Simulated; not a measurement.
# TlNb4Se8, r2SCAN: a self-consistent calculation at fixed positions

Program: an electronic-structure code (development build), plane waves with its own PAW datasets. The cell is a known structure type with other elements put in, at an estimated volume. It was generated, and needn't be a real material.

## Input

Lengths are in Å, energies in eV and positions fractional. Keys for the starting density, mixing and convergence are left out.

```yaml
crystal:
  lattice:
    - [0.0, 5.26778, 5.26778]
    - [5.26778, 0.0, 5.26778]
    - [5.26778, 5.26778, 0.0]
  atoms:
    - { symbol: Tl, position: [0.0, 0.0, 0.0] }
    - { symbol: Nb, position: [0.60535, 0.60535, 0.60535] }
    - { symbol: Nb, position: [0.18395, 0.60535, 0.60535] }
    - { symbol: Nb, position: [0.60535, 0.60535, 0.18395] }
    - { symbol: Nb, position: [0.60535, 0.18395, 0.60535] }
    - { symbol: Se, position: [0.36717, 0.36717, 0.36717] }
    - { symbol: Se, position: [0.89849, 0.36717, 0.36717] }
    - { symbol: Se, position: [0.36717, 0.36717, 0.89849] }
    - { symbol: Se, position: [0.36717, 0.89849, 0.36717] }
    - { symbol: Se, position: [0.86705, 0.86705, 0.86705] }
    - { symbol: Se, position: [0.39885, 0.86705, 0.86705] }
    - { symbol: Se, position: [0.86705, 0.86705, 0.39885] }
    - { symbol: Se, position: [0.86705, 0.39885, 0.86705] }
kpoints:
  mp_grid: { grid: [3, 3, 3], shift: [0.0, 0.0, 0.0] }
magnetization:
  spin_polarized: false
scf:
  occupations: { method: fermi_dirac }
  lower_state_search: "off"
hamiltonian:
  pseudopotentials: { kind: paw }
  xc: r2scan
basis:
  ecutwfc: 500
```

## Result

- Free energy: -73548.4209 eV per cell, -5657.5708 eV per atom (its zero depends on the PAW datasets)
- Energy extrapolated to zero smearing: -73548.3183 eV per cell
- Valence electrons: 193
- k-points at the start of the run: 4
- Spin: not polarised

Electrons near each atom are the smooth valence density's integral over a sphere (radii in Å: Tl 1.40, Nb 1.40, Se 1.40). The spheres may overlap, only waves up to 11 Å⁻¹ are summed, and the values aren't ionic charges.

| Atom | Electrons |
|---|---|
| Tl 1 | 11.68 |
| Nb 2 | 11.28 |
| Nb 3 | 11.28 |
| Nb 4 | 11.28 |
| Nb 5 | 11.28 |
| Se 6 | 15.25 |
| Se 7 | 15.25 |
| Se 8 | 15.25 |
| Se 9 | 15.25 |
| Se 10 | 15.27 |
| Se 11 | 15.27 |
| Se 12 | 15.27 |
| Se 13 | 15.27 |

Long-wave Fourier components of the smooth valence density, as its integral over the cell times exp(-iG·r), in electrons:

| h k l | d, Å | Re | Im |
|---|---|---|---|
| 0 0 1 | 6.083 | -10.5 | 10.0 |
| 0 1 0 | 6.083 | -10.5 | 10.0 |
| 1 0 0 | 6.083 | -10.5 | 10.0 |
| 1 1 1 | 6.083 | -10.5 | -10.0 |
| 0 1 1 | 5.268 | 9.31 | 0.00 |
| 1 0 1 | 5.268 | 9.31 | 0.00 |
| 1 1 0 | 5.268 | 9.31 | 0.00 |
| 0 1 -1 | 3.725 | 11.2 | 0.00 |
| 1 0 -1 | 3.725 | 11.2 | 0.00 |
| 1 1 2 | 3.725 | 11.2 | 0.00 |
| 1 2 1 | 3.725 | 11.2 | 0.00 |
| 1 -1 0 | 3.725 | 11.2 | 0.00 |
| 2 1 1 | 3.725 | 11.2 | 0.00 |
| 0 1 2 | 3.177 | 14.4 | 9.88 |

This state isn't known to be the ground state.
